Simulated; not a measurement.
# Lu2As2O8, PBE: a self-consistent calculation at fixed positions

Program: an electronic-structure code (development build), plane waves with its own PAW datasets. The cell is strained, with displaced atoms. It was generated, and needn't be a real material.

## Input

Lengths are in Å, energies in eV and positions fractional. Keys for the starting density, mixing and convergence are left out.

```yaml
crystal:
  lattice:
    - [-3.521579, 3.528291, 3.187976]
    - [3.529998, -3.538063, 3.208276]
    - [3.535521, 3.552005, -3.198881]
  atoms:
    - { symbol: Lu, position: [0.872131, 0.119146, 0.739765] }
    - { symbol: Lu, position: [0.123324, 0.871729, 0.237577] }
    - { symbol: As, position: [0.62907, 0.359897, 0.242025] }
    - { symbol: As, position: [0.385661, 0.646343, 0.770013] }
    - { symbol: O, position: [0.635296, 0.203462, 0.438447] }
    - { symbol: O, position: [0.193221, 0.253426, 0.549768] }
    - { symbol: O, position: [0.257693, 0.188695, 0.069559] }
    - { symbol: O, position: [0.200417, 0.623341, 0.937835] }
    - { symbol: O, position: [0.364878, 0.796317, 0.574775] }
    - { symbol: O, position: [0.786331, 0.35525, 0.065162] }
    - { symbol: O, position: [0.741852, 0.808882, 0.952495] }
    - { symbol: O, position: [0.811324, 0.738799, 0.441512] }
kpoints:
  mp_grid: { grid: [4, 4, 4], shift: [0.0, 0.5, 0.0] }
magnetization:
  spin_polarized: false
scf:
  occupations: { method: fermi_dirac }
  lower_state_search: "off"
hamiltonian:
  pseudopotentials: { kind: paw }
  xc: pbe
basis:
  ecutwfc: 420
```

## Result

- Free energy: -43723.6987 eV per cell, -3643.6416 eV per atom (its zero depends on the PAW datasets)
- Energy extrapolated to zero smearing: -43723.6987 eV per cell
- Valence electrons: 128
- k-points at the start of the run: 32
- Spin: not polarised

Electrons near each atom are the smooth valence density's integral over a sphere (radii in Å: Lu 1.40, As 1.40, O 0.95). The spheres may overlap, only waves up to 11 Å⁻¹ are summed, and the values aren't ionic charges.

| Atom | Electrons |
|---|---|
| Lu 1 | 22.83 |
| Lu 2 | 22.89 |
| As 3 | 16.55 |
| As 4 | 16.36 |
| O 5 | 5.80 |
| O 6 | 5.66 |
| O 7 | 5.74 |
| O 8 | 5.83 |
| O 9 | 5.80 |
| O 10 | 5.90 |
| O 11 | 5.79 |
| O 12 | 5.71 |

Long-wave Fourier components of the smooth valence density, as its integral over the cell times exp(-iG·r), in electrons:

| h k l | d, Å | Re | Im |
|---|---|---|---|
| 0 0 1 | 5.011 | 2.35 | -0.75 |
| 1 -1 0 | 4.991 | -1.79 | -0.14 |
| 0 1 -1 | 4.753 | -9.17 | 1.92 |
| 0 1 0 | 4.748 | 14.0 | 0.63 |
| 1 0 0 | 4.739 | 11.0 | 1.25 |
| 1 0 -1 | 4.736 | 9.42 | -0.94 |
| 1 -1 1 | 3.540 | -64.8 | -1.11 |
| 1 -1 -1 | 3.533 | 64.1 | -1.37 |
| 1 1 -1 | 3.198 | -0.19 | -0.10 |
| 0 1 -2 | 2.842 | -1.00 | 4.16 |
| 0 1 1 | 2.839 | -2.54 | 3.21 |
| 1 0 1 | 2.839 | -2.05 | -2.94 |
| 1 -2 1 | 2.838 | -1.84 | -2.31 |
| 1 0 -2 | 2.836 | -2.06 | 3.38 |

This state isn't known to be the ground state.
